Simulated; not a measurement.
# In4Sb4Ca2, a composed functional: a self-consistent calculation at fixed positions

Program: an electronic-structure code (development build), plane waves with its own PAW datasets. The cell is a known structure type with other elements put in, at an estimated volume, with no exact symmetry. It was generated, and needn't be a real material.

## Input

Lengths are in Å, energies in eV and positions fractional. Keys for the starting density, mixing and convergence are left out.

```yaml
crystal:
  lattice:
    - [4.36160664, -0.09649907, -0.10217942]
    - [-2.26437402, 3.87943393, 0.11567363]
    - [-0.43663201, 0.31867406, 18.29467788]
  atoms:
    - { symbol: In, position: [0.320222, 0.656871, 0.170988] }
    - { symbol: In, position: [0.647391, 0.328608, 0.671066] }
    - { symbol: In, position: [0.280429, 0.664663, 0.333315] }
    - { symbol: In, position: [0.619622, 0.278433, 0.819113] }
    - { symbol: Sb, position: [0.349124, 0.696658, 0.601212] }
    - { symbol: Sb, position: [0.611143, 0.310225, 0.102109] }
    - { symbol: Sb, position: [0.35808, 0.705927, 0.902052] }
    - { symbol: Sb, position: [0.638847, 0.272183, 0.39137] }
    - { symbol: Ca, position: [0.977446, 0.927124, 0.002213] }
    - { symbol: Ca, position: [0.032081, 0.039871, 0.503912] }
kpoints:
  mp_grid: { grid: [5, 5, 1], shift: [0.0, 0.5, 0.5] }
magnetization:
  spin_polarized: false
scf:
  occupations: { method: fermi_dirac }
  lower_state_search: "off"
hamiltonian:
  pseudopotentials: { kind: paw }
  xc: { exchange: { slater: 0.42, pbe: 0.58 }, correlation: pbesol }
basis:
  ecutwfc: 420
```

## Result

- Free energy: -51316.7211 eV per cell, -5131.6721 eV per atom (its zero depends on the PAW datasets)
- Energy extrapolated to zero smearing: -51316.7111 eV per cell
- Valence electrons: 132
- k-points at the start of the run: 13
- Spin: not polarised

Electrons near each atom are the smooth valence density's integral over a sphere (radii in Å: In 1.40, Sb 1.40, Ca 1.40). The spheres may overlap, only waves up to 11 Å⁻¹ are summed, and the values aren't ionic charges.

| Atom | Electrons |
|---|---|
| In 1 | 11.47 |
| In 2 | 11.52 |
| In 3 | 11.57 |
| In 4 | 11.47 |
| Sb 5 | 13.28 |
| Sb 6 | 13.29 |
| Sb 7 | 13.26 |
| Sb 8 | 13.34 |
| Ca 9 | 8.52 |
| Ca 10 | 8.47 |

Long-wave Fourier components of the smooth valence density, as its integral over the cell times exp(-iG·r), in electrons:

| h k l | d, Å | Re | Im |
|---|---|---|---|
| 0 0 1 | 18.272 | -0.43 | -0.23 |
| 0 0 2 | 9.136 | 6.86 | -1.13 |
| 0 0 3 | 6.091 | 2.60 | -1.59 |
| 0 0 4 | 4.568 | -39.0 | -2.24 |
| 1 -1 0 | 3.857 | -30.1 | -4.46 |
| 0 1 0 | 3.827 | -15.0 | -0.38 |
| 1 -1 -1 | 3.818 | -1.50 | -4.52 |
| 0 1 1 | 3.770 | 3.24 | 7.65 |
| 1 -1 1 | 3.730 | 8.14 | -1.34 |
| 0 1 -1 | 3.721 | -4.69 | 2.14 |
| 1 0 0 | 3.717 | -31.9 | -5.85 |
| 1 0 -1 | 3.660 | 4.79 | 5.32 |
| 0 0 5 | 3.654 | 2.47 | 6.65 |
| 1 -1 -2 | 3.628 | 18.9 | 7.76 |

This state isn't known to be the ground state.
